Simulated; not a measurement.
# Pt4Sr4Si4, revPBE: a self-consistent calculation at fixed positions

Program: an electronic-structure code (development build), plane waves with its own PAW datasets. The cell is a known structure type with other elements put in, at an estimated volume. It was generated, and needn't be a real material.

## Input

Lengths are in Å, energies in eV and positions fractional. Keys for the starting density, mixing and convergence are left out.

```yaml
crystal:
  lattice:
    - [7.288042, 0.0, 0.0]
    - [0.0, 4.310407, 0.0]
    - [0.0, 0.0, 8.329269]
  atoms:
    - { symbol: Pt, position: [0.14563, 0.25, 0.0638] }
    - { symbol: Pt, position: [0.35437, 0.75, 0.5638] }
    - { symbol: Pt, position: [0.64563, 0.25, 0.4362] }
    - { symbol: Pt, position: [0.85437, 0.75, 0.9362] }
    - { symbol: Sr, position: [0.02422, 0.25, 0.67823] }
    - { symbol: Sr, position: [0.47578, 0.75, 0.17823] }
    - { symbol: Sr, position: [0.52422, 0.25, 0.82177] }
    - { symbol: Sr, position: [0.97578, 0.75, 0.32177] }
    - { symbol: Si, position: [0.26297, 0.25, 0.37804] }
    - { symbol: Si, position: [0.23703, 0.75, 0.87804] }
    - { symbol: Si, position: [0.76297, 0.25, 0.12196] }
    - { symbol: Si, position: [0.73703, 0.75, 0.62196] }
kpoints:
  mp_grid: { grid: [3, 4, 2], shift: [0.0, 0.5, 0.5] }
magnetization:
  spin_polarized: false
scf:
  occupations: { method: fermi_dirac }
  lower_state_search: "off"
hamiltonian:
  pseudopotentials: { kind: paw }
  xc: revpbe
basis:
  ecutwfc: 420
```

## Result

- Free energy: -66886.0765 eV per cell, -5573.8397 eV per atom (its zero depends on the PAW datasets)
- Energy extrapolated to zero smearing: -66885.9555 eV per cell
- Valence electrons: 128
- k-points at the start of the run: 4
- Spin: not polarised

Electrons near each atom are the smooth valence density's integral over a sphere (radii in Å: Pt 1.40, Sr 1.40, Si 1.40). The spheres may overlap, only waves up to 11 Å⁻¹ are summed, and the values aren't ionic charges.

| Atom | Electrons |
|---|---|
| Pt 1 | 16.82 |
| Pt 2 | 16.82 |
| Pt 3 | 16.82 |
| Pt 4 | 16.82 |
| Sr 5 | 8.15 |
| Sr 6 | 8.15 |
| Sr 7 | 8.15 |
| Sr 8 | 8.15 |
| Si 9 | 3.17 |
| Si 10 | 3.17 |
| Si 11 | 3.17 |
| Si 12 | 3.17 |

Long-wave Fourier components of the smooth valence density, as the integral over the cell of the density times exp(-iG·r), in electrons:

| h k l | d, Å | Re | Im |
|---|---|---|---|
| 1 0 1 | 5.485 | 22.1 | 0.00 |
| 1 0 -1 | 5.485 | 22.1 | 0.00 |
| 0 0 2 | 4.165 | 22.7 | 0.00 |
| 0 1 1 | 3.828 | -4.12 | 0.00 |
| 0 1 -1 | 3.828 | 4.12 | 0.00 |
| 2 0 0 | 3.644 | 1.99 | 0.00 |
| 1 0 2 | 3.616 | -25.0 | 0.00 |
| 1 0 -2 | 3.616 | 25.0 | 0.00 |
| 1 1 1 | 3.389 | -29.7 | 0.00 |
| 1 1 -1 | 3.389 | -29.7 | 0.00 |
| 1 -1 1 | 3.389 | 29.7 | 0.00 |
| 1 -1 -1 | 3.389 | 29.7 | 0.00 |
| 2 0 1 | 3.338 | -11.7 | 0.00 |
| 2 0 -1 | 3.338 | 11.7 | 0.00 |

This state isn't known to be the ground state.
